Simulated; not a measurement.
# OsMgBa2O6, PBE +U: a self-consistent calculation at fixed positions

Program: an electronic-structure code (development build), plane waves with its own PAW datasets. The cell is a known structure type with other elements put in, at an estimated volume. It was generated, and needn't be a real material.

## Input

Lengths are in Å, energies in eV and positions fractional. Keys for the starting density, mixing and convergence are left out.

```yaml
crystal:
  lattice:
    - [0.0, 4.04860606, 4.04860606]
    - [4.04860606, 0.0, 4.04860606]
    - [4.04860606, 4.04860606, 0.0]
  atoms:
    - { symbol: Os, position: [0.0, 0.0, 0.0], spin: 2.0 }
    - { symbol: Mg, position: [0.5, 0.5, 0.5] }
    - { symbol: Ba, position: [0.25, 0.25, 0.25] }
    - { symbol: Ba, position: [0.75, 0.75, 0.75] }
    - { symbol: O, position: [0.759348523, 0.240651477, 0.240651477] }
    - { symbol: O, position: [0.240651477, 0.759348523, 0.759348523] }
    - { symbol: O, position: [0.240651477, 0.759348523, 0.240651477] }
    - { symbol: O, position: [0.759348523, 0.240651477, 0.759348523] }
    - { symbol: O, position: [0.240651477, 0.240651477, 0.759348523] }
    - { symbol: O, position: [0.759348523, 0.759348523, 0.240651477] }
kpoints:
  mp_grid: { grid: [4, 4, 4], shift: [0.0, 0.0, 0.0] }
magnetization:
  spin_polarized: true
scf:
  occupations: { method: gaussian, width: 0.0973 }
hamiltonian:
  pseudopotentials: { kind: paw }
  xc: pbe
  hubbard:
    projectors: all-electron-ortho-atomic
    sites: [{ species: Os, l: d, u_eff: 1.44 }]
basis:
  ecutwfc: 420
```

## Result

- Free energy: -28617.8619 eV per cell, -2861.7862 eV per atom (its zero depends on the PAW datasets)
- Energy extrapolated to zero smearing: -28617.8502 eV per cell
- Valence electrons: 82
- k-points at the start of the run: 8
- Spin: collinear
- Total spin moment of the cell: about 2.0 μB

Electrons near each atom are the smooth valence density's integral over a sphere (radii in Å: Os 1.40, Mg 1.40, Ba 1.40, O 0.95). The spheres may overlap, only waves up to 11 Å⁻¹ are summed, and the values aren't ionic charges. The spin moments are the program's own, from other spheres that don't overlap.

| Atom | Electrons | Spin moment, μB |
|---|---|---|
| Os 1 | 15.60 | 0.89 |
| Mg 2 | 9.54 | 0.00 |
| Ba 3 | 7.42 | 0.01 |
| Ba 4 | 7.42 | 0.01 |
| O 5 | 5.71 | 0.07 |
| O 6 | 5.71 | 0.07 |
| O 7 | 5.71 | 0.07 |
| O 8 | 5.71 | 0.07 |
| O 9 | 5.71 | 0.07 |
| O 10 | 5.71 | 0.07 |

Eigenvalues of the Hubbard occupation matrices (spin up; spin down):

- Os 1 5d: 0.48 0.48 0.86 0.86 0.86; 0.44 0.44 0.44 0.45 0.45

Long-wave Fourier components of the smooth valence density, as its integral over the cell times exp(-iG·r), in electrons:

| h k l | d, Å | Re | Im |
|---|---|---|---|
| 0 0 1 | 4.675 | 5.68 | 0.00 |
| 0 1 0 | 4.675 | 5.68 | 0.00 |
| 1 0 0 | 4.675 | 5.68 | 0.00 |
| 1 1 1 | 4.675 | 5.68 | 0.00 |
| 0 1 1 | 4.049 | 18.9 | 0.00 |
| 1 0 1 | 4.049 | 18.9 | 0.00 |
| 1 1 0 | 4.049 | 18.9 | 0.00 |
| 0 1 -1 | 2.863 | 13.0 | 0.00 |
| 1 0 -1 | 2.863 | 13.0 | 0.00 |
| 1 1 2 | 2.863 | 13.0 | 0.00 |
| 1 2 1 | 2.863 | 13.0 | 0.00 |
| 1 -1 0 | 2.863 | 13.0 | 0.00 |
| 2 1 1 | 2.863 | 13.0 | 0.00 |
| 1 1 -1 | 2.441 | 0.07 | 0.00 |

This state isn't known to be the ground state.
